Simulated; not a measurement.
# WAg6Cs2, a composed functional: a self-consistent calculation at fixed positions

Program: an electronic-structure code (development build), plane waves with its own PAW datasets. The cell is a known structure type with other elements put in, at an estimated volume. It was generated, and needn't be a real material.

## Input

Lengths are in Å, energies in eV and positions fractional. Keys for the starting density, mixing and convergence are left out.

```yaml
crystal:
  lattice:
    - [0.0, 4.8509368, 4.8509368]
    - [4.8509368, 0.0, 4.8509368]
    - [4.8509368, 4.8509368, 0.0]
  atoms:
    - { symbol: W, position: [0.0, 0.0, 0.0] }
    - { symbol: Ag, position: [0.76322, 0.23678, 0.23678] }
    - { symbol: Ag, position: [0.23678, 0.76322, 0.23678] }
    - { symbol: Ag, position: [0.23678, 0.76322, 0.76322] }
    - { symbol: Ag, position: [0.76322, 0.23678, 0.76322] }
    - { symbol: Ag, position: [0.23678, 0.23678, 0.76322] }
    - { symbol: Ag, position: [0.76322, 0.76322, 0.23678] }
    - { symbol: Cs, position: [0.25, 0.25, 0.25] }
    - { symbol: Cs, position: [0.75, 0.75, 0.75] }
kpoints:
  mp_grid: { grid: [3, 3, 3], shift: [0.0, 0.0, 0.0] }
magnetization:
  spin_polarized: false
scf:
  occupations: { method: fermi_dirac }
  lower_state_search: "off"
hamiltonian:
  pseudopotentials: { kind: paw }
  xc:
    exchange: { pbe: { weight: 1.0, kappa: 1.095, mu: 0.2674 } }
    correlation: { pbe: { weight: 1.0, beta: 0.076 } }
basis:
  ecutwfc: 420
```

## Result

- Free energy: -67661.4433 eV per cell, -7517.9381 eV per atom (its zero depends on the PAW datasets)
- Energy extrapolated to zero smearing: -67661.3066 eV per cell
- Valence electrons: 146
- k-points at the start of the run: 4
- Spin: not polarised

Electrons near each atom are the smooth valence density's integral over a sphere (radii in Å: W 1.40, Ag 1.40, Cs 1.40). The spheres may overlap, only waves up to 11 Å⁻¹ are summed, and the values aren't ionic charges.

| Atom | Electrons |
|---|---|
| W 1 | 13.37 |
| Ag 2 | 18.24 |
| Ag 3 | 18.24 |
| Ag 4 | 18.24 |
| Ag 5 | 18.24 |
| Ag 6 | 18.24 |
| Ag 7 | 18.24 |
| Cs 8 | 6.76 |
| Cs 9 | 6.76 |

Long-wave Fourier components of the smooth valence density, as its integral over the cell times exp(-iG·r), in electrons:

| h k l | d, Å | Re | Im |
|---|---|---|---|
| 0 1 0 | 5.601 | 19.8 | 0.00 |
| 1 0 0 | 5.601 | 19.8 | 0.00 |
| 1 1 1 | 5.601 | 19.8 | 0.00 |
| 0 0 1 | 5.601 | 19.8 | 0.00 |
| 0 1 1 | 4.851 | 31.8 | 0.00 |
| 1 0 1 | 4.851 | 31.8 | 0.00 |
| 1 1 0 | 4.851 | 31.8 | 0.00 |
| 0 1 -1 | 3.430 | -10.8 | 0.00 |
| 1 0 -1 | 3.430 | -10.8 | 0.00 |
| 1 2 1 | 3.430 | -10.8 | 0.00 |
| 1 -1 0 | 3.430 | -10.8 | 0.00 |
| 2 1 1 | 3.430 | -10.8 | 0.00 |
| 1 1 2 | 3.430 | -10.8 | 0.00 |
| 0 1 2 | 2.925 | 4.99 | 0.00 |

This state isn't known to be the ground state.
